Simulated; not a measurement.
# Si2Ru2Dy, revPBE: a self-consistent calculation at fixed positions

Program: an electronic-structure code (development build), plane waves with its own PAW datasets. The cell is a known structure type with other elements put in, then strained and with its atoms displaced. It was generated, and needn't be a real material.

## Input

Lengths are in Å, energies in eV and positions fractional. Keys for the starting density, mixing and convergence are left out.

```yaml
crystal:
  lattice:
    - [0.009738, 3.8459, -0.002575]
    - [3.870451, 0.009738, 0.015708]
    - [1.920388, 1.93105, -4.832399]
  atoms:
    - { symbol: Si, position: [0.34555, 0.369747, 0.251399] }
    - { symbol: Si, position: [0.601093, 0.589582, 0.752636] }
    - { symbol: Ru, position: [0.780715, 0.290228, 0.473039] }
    - { symbol: Ru, position: [0.273006, 0.780639, 0.489564] }
    - { symbol: Dy, position: [0.056286, 0.00391, 0.988214] }
kpoints:
  mp_grid: { grid: [5, 5, 4], shift: [0.0, 0.5, 0.5] }
magnetization:
  spin_polarized: false
scf:
  occupations: { method: fermi_dirac }
  lower_state_search: "off"
hamiltonian:
  pseudopotentials: { kind: paw }
  xc: revpbe
basis:
  ecutwfc: 420
```

## Result

- Free energy: -23654.9957 eV per cell, -4730.9991 eV per atom (its zero depends on the PAW datasets)
- Energy extrapolated to zero smearing: -23654.6137 eV per cell
- Valence electrons: 60
- k-points at the start of the run: 50
- Spin: not polarised

Electrons near each atom are the smooth valence density's integral over a sphere (radii in Å: Si 1.40, Ru 1.40, Dy 1.40). The spheres may overlap, only waves up to 11 Å⁻¹ are summed, and the values aren't ionic charges.

| Atom | Electrons |
|---|---|
| Si 1 | 4.94 |
| Si 2 | 4.46 |
| Ru 3 | 15.97 |
| Ru 4 | 15.89 |
| Dy 5 | 18.12 |

Long-wave Fourier components of the smooth valence density, as its integral over the cell times exp(-iG·r), in electrons:

| h k l | d, Å | Re | Im |
|---|---|---|---|
| 0 0 1 | 4.839 | -9.66 | -1.87 |
| 0 1 0 | 3.604 | 11.0 | -0.56 |
| 0 1 1 | 3.584 | 11.6 | 0.51 |
| 1 0 1 | 3.576 | 11.9 | -4.38 |
| 1 0 0 | 3.572 | 11.6 | -5.45 |
| 1 1 1 | 2.735 | -4.23 | 1.85 |
| 1 -1 0 | 2.721 | -4.86 | -4.68 |
| 0 1 -1 | 2.488 | 12.8 | -1.39 |
| 1 0 2 | 2.473 | 10.1 | -2.15 |
| 1 0 -1 | 2.470 | 9.47 | -3.98 |
| 0 1 2 | 2.468 | 12.7 | 1.44 |
| 0 0 2 | 2.419 | 24.2 | 5.14 |
| 1 1 0 | 2.386 | 23.6 | -9.61 |
| 1 -1 1 | 2.379 | 24.9 | -0.08 |

This state isn't known to be the ground state.
